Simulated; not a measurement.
# Cs2Cl6Re, PBE: a self-consistent calculation at fixed positions

Program: an electronic-structure code (development build), plane waves with its own PAW datasets. The cell is a slab in vacuum. It was generated, and needn't be a real material.

## Input

Lengths are in Å, energies in eV and positions fractional. Keys for the starting density, mixing and convergence are left out.

```yaml
crystal:
  lattice:
    - [7.403573, 0.0, 0.0]
    - [-3.91288, 15.88642, 0.0]
    - [0.0, 0.0, 18.82536212]
  atoms:
    - { symbol: Cs, position: [0.607612, 0.115104, 0.48289119] }
    - { symbol: Cs, position: [0.777333, 0.445947, 0.54479904] }
    - { symbol: Cl, position: [0.243475, 0.936955, 0.51986343] }
    - { symbol: Cl, position: [0.579747, 0.619693, 0.48587956] }
    - { symbol: Cl, position: [0.161842, 0.626089, 0.48099694] }
    - { symbol: Cl, position: [0.792653, 0.937153, 0.51994724] }
    - { symbol: Cl, position: [0.113836, 0.096715, 0.4780603] }
    - { symbol: Cl, position: [0.291401, 0.446613, 0.54848146] }
    - { symbol: Re, position: [0.049866, 0.955591, 0.45151854] }
kpoints:
  mp_grid: { grid: [3, 2, 1], shift: [0.5, 0.5, 0.0] }
magnetization:
  spin_polarized: false
scf:
  occupations: { method: fermi_dirac }
  lower_state_search: "off"
hamiltonian:
  pseudopotentials: { kind: paw }
  xc: pbe
efield:
  axis: 3
  dipole_correction: true
  amplitude: -0.261
basis:
  ecutwfc: 420
```

## Result

- Free energy: -28687.9614 eV per cell, -3187.5513 eV per atom (its zero depends on the PAW datasets)
- Energy extrapolated to zero smearing: -28687.6631 eV per cell
- Valence electrons: 75
- k-points at the start of the run: 3
- Spin: not polarised

Electrons near each atom are the smooth valence density's integral over a sphere (radii in Å: Cs 1.40, Cl 1.28, Re 1.40). The spheres may overlap, only waves up to 11 Å⁻¹ are summed, and the values aren't ionic charges.

| Atom | Electrons |
|---|---|
| Cs 1 | 6.67 |
| Cs 2 | 6.66 |
| Cl 3 | 6.55 |
| Cl 4 | 5.96 |
| Cl 5 | 5.97 |
| Cl 6 | 6.26 |
| Cl 7 | 6.26 |
| Cl 8 | 6.08 |
| Re 9 | 13.94 |

Long-wave Fourier components of the smooth valence density, as its integral over the cell times exp(-iG·r), in electrons:

| h k l | d, Å | Re | Im |
|---|---|---|---|
| 0 0 1 | 18.825 | -71.8 | -1.37 |
| 0 1 0 | 15.886 | 13.8 | 4.71 |
| 0 1 1 | 12.141 | -11.6 | -11.6 |
| 0 1 -1 | 12.141 | -15.3 | 2.26 |
| 0 0 2 | 9.413 | 63.1 | 2.67 |
| 0 1 2 | 8.098 | 9.17 | 17.0 |
| 0 1 -2 | 8.098 | 15.8 | -7.79 |
| 0 2 0 | 7.943 | 34.7 | -1.44 |
| 0 2 1 | 7.318 | -37.4 | 2.35 |
| 0 2 -1 | 7.318 | -28.6 | 1.55 |
| 1 -1 0 | 7.231 | 12.3 | -6.79 |
| 1 0 0 | 7.189 | 11.1 | -6.04 |
| 1 -1 1 | 6.750 | -13.5 | 3.61 |
| 1 -1 -1 | 6.750 | -9.76 | 9.08 |

This state isn't known to be the ground state.
